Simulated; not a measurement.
# Cl8Ag2Au2, a composed functional: a self-consistent calculation at fixed positions

Program: an electronic-structure code (development build), plane waves with its own PAW datasets. The cell is strained, with displaced atoms. It was generated, and needn't be a real material.

## Input

Lengths are in Å, energies in eV and positions fractional. Keys for the starting density, mixing and convergence are left out.

```yaml
crystal:
  lattice:
    - [0.020584, 4.058613, 0.012099]
    - [3.013398, -1.997633, 5.383255]
    - [9.759702, 2.064004, -5.252852]
  atoms:
    - { symbol: Cl, position: [0.328276, 0.141668, 0.144555] }
    - { symbol: Cl, position: [0.829481, 0.365009, 0.348606] }
    - { symbol: Cl, position: [0.681689, 0.884072, 0.857551] }
    - { symbol: Cl, position: [0.212829, 0.626634, 0.644707] }
    - { symbol: Cl, position: [0.253335, 0.331424, 0.907814] }
    - { symbol: Cl, position: [0.352495, 0.182235, 0.589011] }
    - { symbol: Cl, position: [0.786196, 0.67334, 0.081355] }
    - { symbol: Cl, position: [0.681319, 0.815576, 0.408065] }
    - { symbol: Ag, position: [0.712965, 0.246565, 0.742504] }
    - { symbol: Ag, position: [0.277801, 0.781817, 0.258494] }
    - { symbol: Au, position: [0.998688, 0.978748, 0.996887] }
    - { symbol: Au, position: [0.438763, 0.488674, 0.504931] }
kpoints:
  mp_grid: { grid: [5, 3, 2], shift: [0.0, 0.0, 0.5] }
magnetization:
  spin_polarized: false
scf:
  occupations: { method: fermi_dirac }
  lower_state_search: "off"
hamiltonian:
  pseudopotentials: { kind: paw }
  xc: { exchange: r2scan, correlation: pbesol }
basis:
  ecutwfc: 500
```

## Result

- Free energy: -50276.2058 eV per cell, -4189.6838 eV per atom (its zero depends on the PAW datasets)
- Energy extrapolated to zero smearing: -50276.2053 eV per cell
- Valence electrons: 132
- k-points at the start of the run: 15
- Spin: not polarised

Electrons near each atom are the smooth valence density's integral over a sphere (radii in Å: Cl 1.28, Ag 1.40, Au 1.40). The spheres may overlap, only waves up to 11 Å⁻¹ are summed, and the values aren't ionic charges.

| Atom | Electrons |
|---|---|
| Cl 1 | 6.25 |
| Cl 2 | 6.22 |
| Cl 3 | 6.38 |
| Cl 4 | 6.65 |
| Cl 5 | 6.26 |
| Cl 6 | 6.46 |
| Cl 7 | 6.45 |
| Cl 8 | 6.33 |
| Ag 9 | 17.97 |
| Ag 10 | 17.90 |
| Au 11 | 18.24 |
| Au 12 | 18.46 |

Long-wave Fourier components of the smooth valence density, as its integral over the cell times exp(-iG·r), in electrons:

| h k l | d, Å | Re | Im |
|---|---|---|---|
| 0 0 1 | 11.076 | -1.34 | 0.95 |
| 0 1 0 | 6.178 | 2.86 | -0.13 |
| 0 0 2 | 5.538 | 3.33 | 0.23 |
| 0 1 1 | 5.434 | 62.8 | 0.11 |
| 0 1 -1 | 5.358 | 2.17 | 5.98 |
| 0 1 2 | 4.158 | -7.09 | 4.45 |
| 0 1 -2 | 4.090 | 0.09 | -0.05 |
| 1 0 1 | 3.817 | 7.82 | 2.85 |
| 1 0 0 | 3.803 | -9.30 | -5.07 |
| 1 -1 1 | 3.788 | 5.43 | -5.40 |
| 1 -1 0 | 3.787 | 5.15 | -0.79 |
| 0 0 3 | 3.692 | 5.28 | 2.69 |
| 1 0 2 | 3.441 | -6.10 | -1.96 |
| 1 0 -1 | 3.411 | 43.6 | 7.56 |

This state isn't known to be the ground state.
